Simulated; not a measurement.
# Re7SeB8, r2SCAN: a self-consistent calculation at fixed positions

Program: an electronic-structure code (development build), plane waves with its own PAW datasets. The cell is a crystal's, with a point defect. It was generated, and needn't be a real material.

## Input

Lengths are in Å, energies in eV and positions fractional. Keys for the starting density, mixing and convergence are left out.

```yaml
crystal:
  lattice:
    - [-0.031013, -0.129622, 4.318164]
    - [5.281078, -5.48173, 2.283323]
    - [5.351393, 5.521032, -2.361472]
  atoms:
    - { symbol: Re, position: [0.0494, 0.619391, 0.394853] }
    - { symbol: Re, position: [0.621795, 0.132546, 0.612588] }
    - { symbol: Re, position: [0.746991, 0.873323, 0.128354] }
    - { symbol: Re, position: [0.650385, 0.366989, 0.892866] }
    - { symbol: Se, position: [0.036049, 0.364052, 0.619636] }
    - { symbol: Re, position: [0.358629, 0.604417, 0.111613] }
    - { symbol: Re, position: [0.308156, 0.120302, 0.885791] }
    - { symbol: Re, position: [0.368505, 0.881286, 0.386906] }
    - { symbol: B, position: [0.595047, 0.54241, 0.45364] }
    - { symbol: B, position: [0.182124, 0.057389, 0.564797] }
    - { symbol: B, position: [0.202788, 0.944658, 0.048677] }
    - { symbol: B, position: [0.166412, 0.411505, 0.923243] }
    - { symbol: B, position: [0.43104, 0.408606, 0.588549] }
    - { symbol: B, position: [0.831997, 0.565492, 0.059033] }
    - { symbol: B, position: [0.811013, 0.047365, 0.928263] }
    - { symbol: B, position: [0.889026, 0.913674, 0.416541] }
kpoints:
  mp_grid: { grid: [5, 3, 3], shift: [0.0, 0.5, 0.0] }
magnetization:
  spin_polarized: false
scf:
  occupations: { method: fermi_dirac }
  lower_state_search: "off"
hamiltonian:
  pseudopotentials: { kind: paw }
  xc: r2scan
basis:
  ecutwfc: 500
```

## Result

- Free energy: -82885.5930 eV per cell, -5180.3496 eV per atom (its zero depends on the PAW datasets)
- Energy extrapolated to zero smearing: -82885.4375 eV per cell
- Valence electrons: 145
- k-points at the start of the run: 23
- Spin: not polarised

Electrons near each atom are the smooth valence density's integral over a sphere (radii in Å: Re 1.40, Se 1.40, B 1.15). The spheres may overlap, only waves up to 11 Å⁻¹ are summed, and the values aren't ionic charges.

| Atom | Electrons |
|---|---|
| Re 1 | 13.67 |
| Re 2 | 13.88 |
| Re 3 | 13.74 |
| Re 4 | 13.94 |
| Se 5 | 15.48 |
| Re 6 | 13.66 |
| Re 7 | 13.89 |
| Re 8 | 13.81 |
| B 9 | 2.78 |
| B 10 | 3.12 |
| B 11 | 3.03 |
| B 12 | 3.13 |
| B 13 | 3.21 |
| B 14 | 3.02 |
| B 15 | 3.21 |
| B 16 | 3.16 |

Long-wave Fourier components of the smooth valence density, as its integral over the cell times exp(-iG·r), in electrons:

| h k l | d, Å | Re | Im |
|---|---|---|---|
| 0 0 1 | 7.622 | -1.32 | 1.61 |
| 0 1 0 | 7.571 | -0.75 | -4.68 |
| 0 1 -1 | 5.429 | -49.2 | 0.80 |
| 0 1 1 | 5.316 | 48.5 | -0.75 |
| 1 1 -1 | 4.093 | 5.50 | 4.88 |
| 1 0 -1 | 4.016 | -10.3 | 6.15 |
| 1 1 0 | 3.976 | -9.21 | 5.57 |
| 1 0 0 | 3.928 | -7.13 | -5.67 |
| 0 0 2 | 3.811 | 20.7 | -2.21 |
| 0 2 0 | 3.786 | 10.1 | 3.93 |
| 0 1 -2 | 3.433 | 1.06 | -4.41 |
| 0 2 -1 | 3.419 | 3.08 | 2.29 |
| 0 1 2 | 3.376 | -4.97 | 2.98 |
| 0 2 1 | 3.362 | 1.98 | -5.70 |

This state isn't known to be the ground state.
